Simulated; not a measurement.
# Pd2, PBE: a self-consistent calculation at fixed positions

Program: an electronic-structure code (development build), plane waves with its own PAW datasets. The system is an isolated atom, molecule or cluster in a periodic box.

## Input

Lengths are in Å, energies in eV and positions fractional. Keys for the starting density, mixing and convergence are left out.

```yaml
crystal:
  lattice:
    - [11.595093, 0.0, 0.0]
    - [0.0, 7.828101, 0.0]
    - [0.0, 0.0, 8.337048]
  atoms:
    - { symbol: Pd, position: [0.508084, 0.639723, 0.441055] }
    - { symbol: Pd, position: [0.335613, 0.632054, 0.114796] }
kpoints:
  mp_grid: { grid: [1, 1, 1], shift: [0.0, 0.0, 0.0] }
magnetization:
  spin_polarized: false
scf:
  occupations: { method: fermi_dirac }
  lower_state_search: "off"
hamiltonian:
  pseudopotentials: { kind: paw }
  xc: pbe
basis:
  ecutwfc: 420
```

## Result

- Free energy: -13938.9176 eV per cell, -6969.4588 eV per atom (its zero depends on the PAW datasets)
- Energy extrapolated to zero smearing: -13938.7752 eV per cell
- Valence electrons: 36
- k-points at the start of the run: 1
- Spin: not polarised

Electrons near each atom are the smooth valence density's integral over a sphere (radii in Å: Pd 1.40). The spheres may overlap, only waves up to 11 Å⁻¹ are summed, and the values aren't ionic charges.

| Atom | Electrons |
|---|---|
| Pd 1 | 16.90 |
| Pd 2 | 16.90 |

Long-wave Fourier components of the smooth valence density, as its integral over the cell times exp(-iG·r), in electrons:

| h k l | d, Å | Re | Im |
|---|---|---|---|
| 1 0 0 | 11.595 | -26.4 | -14.1 |
| 0 0 1 | 8.337 | -3.08 | -17.4 |
| 0 1 0 | 7.828 | -22.0 | 25.3 |
| 1 0 1 | 6.769 | -0.08 | 0.25 |
| 1 0 -1 | 6.769 | 18.0 | -22.8 |
| 1 1 0 | 6.488 | 25.7 | -9.75 |
| 1 -1 0 | 6.488 | 6.34 | 27.6 |
| 2 0 0 | 5.798 | 8.30 | 12.4 |
| 0 1 1 | 5.707 | 13.6 | 8.16 |
| 0 1 -1 | 5.707 | -10.7 | -13.3 |
| 1 1 1 | 5.120 | 0.26 | 0.44 |
| 1 1 -1 | 5.120 | 5.13 | 27.1 |
| 1 -1 1 | 5.120 | 0.89 | -0.38 |
| 1 -1 -1 | 5.120 | -26.8 | 1.36 |

This state isn't known to be the ground state.
